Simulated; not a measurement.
# IrCeGe3, a composed functional: a self-consistent calculation at fixed positions

Program: an electronic-structure code (development build), plane waves with its own PAW datasets. The cell is a known structure type with other elements put in, at an estimated volume. It was generated, and needn't be a real material.

## Input

Lengths are in Å, energies in eV and positions fractional. Keys for the starting density, mixing and convergence are left out.

```yaml
crystal:
  lattice:
    - [0.0, 4.305926, 0.0]
    - [4.305926, 0.0, 0.0]
    - [2.152963, 2.152963, -4.899796]
  atoms:
    - { symbol: Ir, position: [0.0, 0.0, 0.0] }
    - { symbol: Ce, position: [0.3344, 0.3344, 0.3312] }
    - { symbol: Ge, position: [0.7707, 0.7707, 0.4586] }
    - { symbol: Ge, position: [0.5985, 0.0985, 0.803] }
    - { symbol: Ge, position: [0.0985, 0.5985, 0.803] }
kpoints:
  mp_grid: { grid: [3, 3, 2], shift: [0, 0, 0] }
magnetization:
  spin_polarized: false
scf:
  occupations: { method: fermi_dirac }
hamiltonian:
  pseudopotentials: { kind: paw }
  xc:
    exchange: pbe
    correlation: pbe
    exx: { coeff: 0.395, omega: 0.163 }
basis:
  ecutwfc: 420
```

## Result

The hybrid ran on the mesh above. Its free energy and density were then corrected to a 5×5×4 mesh, by adding the change that a PBE run showed between the two meshes.

- Free energy: -31411.1191 eV per cell, -6282.2238 eV per atom (its zero depends on the PAW datasets)
- Valence electrons: 71
- k-points at the start of the run: 8
- Spin: not polarised

Electrons near each atom are the smooth valence density's integral over a sphere (radii in Å: Ir 1.40, Ce 1.40, Ge 1.40). The spheres may overlap, only waves up to 11 Å⁻¹ are summed, and the values aren't ionic charges.

| Atom | Electrons |
|---|---|
| Ir 1 | 16.60 |
| Ce 2 | 9.23 |
| Ge 3 | 13.39 |
| Ge 4 | 13.31 |
| Ge 5 | 13.31 |

Long-wave Fourier components of the smooth valence density, as its integral over the cell times exp(-iG·r), in electrons:

| h k l | d, Å | Re | Im |
|---|---|---|---|
| 0 0 1 | 4.900 | 6.13 | 12.4 |
| 0 1 0 | 3.942 | 10.6 | 5.34 |
| 0 1 1 | 3.942 | 10.6 | -5.34 |
| 1 0 0 | 3.942 | 10.6 | 5.34 |
| 1 0 1 | 3.942 | 10.6 | -5.34 |
| 1 1 1 | 3.045 | 4.91 | 0.00 |
| 1 -1 0 | 3.045 | 4.91 | 0.00 |
| 0 1 2 | 2.602 | 8.42 | 8.28 |
| 0 1 -1 | 2.602 | 8.42 | -8.28 |
| 1 0 2 | 2.602 | 8.42 | 8.28 |
| 1 0 -1 | 2.602 | 8.42 | -8.28 |
| 1 1 0 | 2.586 | -7.44 | 21.7 |
| 1 1 2 | 2.586 | -7.43 | -21.7 |
| 1 -1 1 | 2.586 | -7.43 | -21.7 |

This state isn't known to be the ground state.
